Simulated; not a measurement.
# SnSe3Cu2Hg, r2SCAN: a self-consistent calculation at fixed positions

Program: an electronic-structure code (development build), plane waves with its own PAW datasets. The cell is a crystal's, with a point defect. It was generated, and needn't be a real material.

## Input

Lengths are in Å, energies in eV and positions fractional. Keys for the starting density, mixing and convergence are left out.

```yaml
crystal:
  lattice:
    - [0.059941, 6.021401, 0.169798]
    - [5.817446, 0.059941, -0.019362]
    - [2.957657, 2.874364, -5.732738]
  atoms:
    - { symbol: Sn, position: [0.490117, 0.517848, 0.00687] }
    - { symbol: Se, position: [0.598909, 0.087258, 0.349259] }
    - { symbol: Se, position: [0.904939, 0.925149, 0.716194] }
    - { symbol: Se, position: [0.088926, 0.609525, 0.266261] }
    - { symbol: Cu, position: [0.805199, 0.287035, 0.465366] }
    - { symbol: Cu, position: [0.252125, 0.758678, 0.485805] }
    - { symbol: Hg, position: [0.974725, 0.994345, 0.999045] }
kpoints:
  mp_grid: { grid: [4, 4, 3], shift: [0.0, 0.5, 0.5] }
magnetization:
  spin_polarized: false
scf:
  occupations: { method: fermi_dirac }
  lower_state_search: "off"
hamiltonian:
  pseudopotentials: { kind: paw }
  xc: r2scan
total_charge: -2
basis:
  ecutwfc: 500
```

## Result

- Free energy: -49547.1904 eV per cell, -7078.1701 eV per atom (its zero depends on the PAW datasets)
- Energy extrapolated to zero smearing: -49547.1468 eV per cell
- Valence electrons: 122
- k-points at the start of the run: 24
- Spin: not polarised

Electrons near each atom are the smooth valence density's integral over a sphere (radii in Å: Sn 1.40, Se 1.40, Cu 1.40, Hg 1.40). The spheres may overlap, only waves up to 11 Å⁻¹ are summed, and the values aren't ionic charges.

| Atom | Electrons |
|---|---|
| Sn 1 | 12.21 |
| Se 2 | 15.17 |
| Se 3 | 15.32 |
| Se 4 | 15.49 |
| Cu 5 | 18.98 |
| Cu 6 | 18.36 |
| Hg 7 | 18.80 |

Long-wave Fourier components of the smooth valence density, as its integral over the cell times exp(-iG·r), in electrons:

| h k l | d, Å | Re | Im |
|---|---|---|---|
| 0 0 1 | 5.801 | -18.2 | -17.5 |
| 1 0 0 | 5.467 | 23.2 | 9.56 |
| 1 0 1 | 5.219 | -3.54 | 5.70 |
| 0 1 1 | 5.215 | -5.21 | 17.5 |
| 0 1 0 | 5.184 | 16.1 | 10.0 |
| 1 1 1 | 4.224 | 6.52 | 11.3 |
| 1 -1 0 | 4.138 | -20.0 | 5.78 |
| 1 1 0 | 3.472 | 48.4 | 25.3 |
| 1 -1 -1 | 3.442 | 60.6 | -35.7 |
| 1 1 2 | 3.360 | 44.1 | -30.0 |
| 1 0 -1 | 3.340 | 7.52 | -8.56 |
| 1 -1 1 | 3.300 | 55.5 | 37.9 |
| 0 1 2 | 3.232 | 8.58 | -4.25 |
| 0 1 -1 | 3.209 | 4.69 | -9.57 |

This state isn't known to be the ground state.
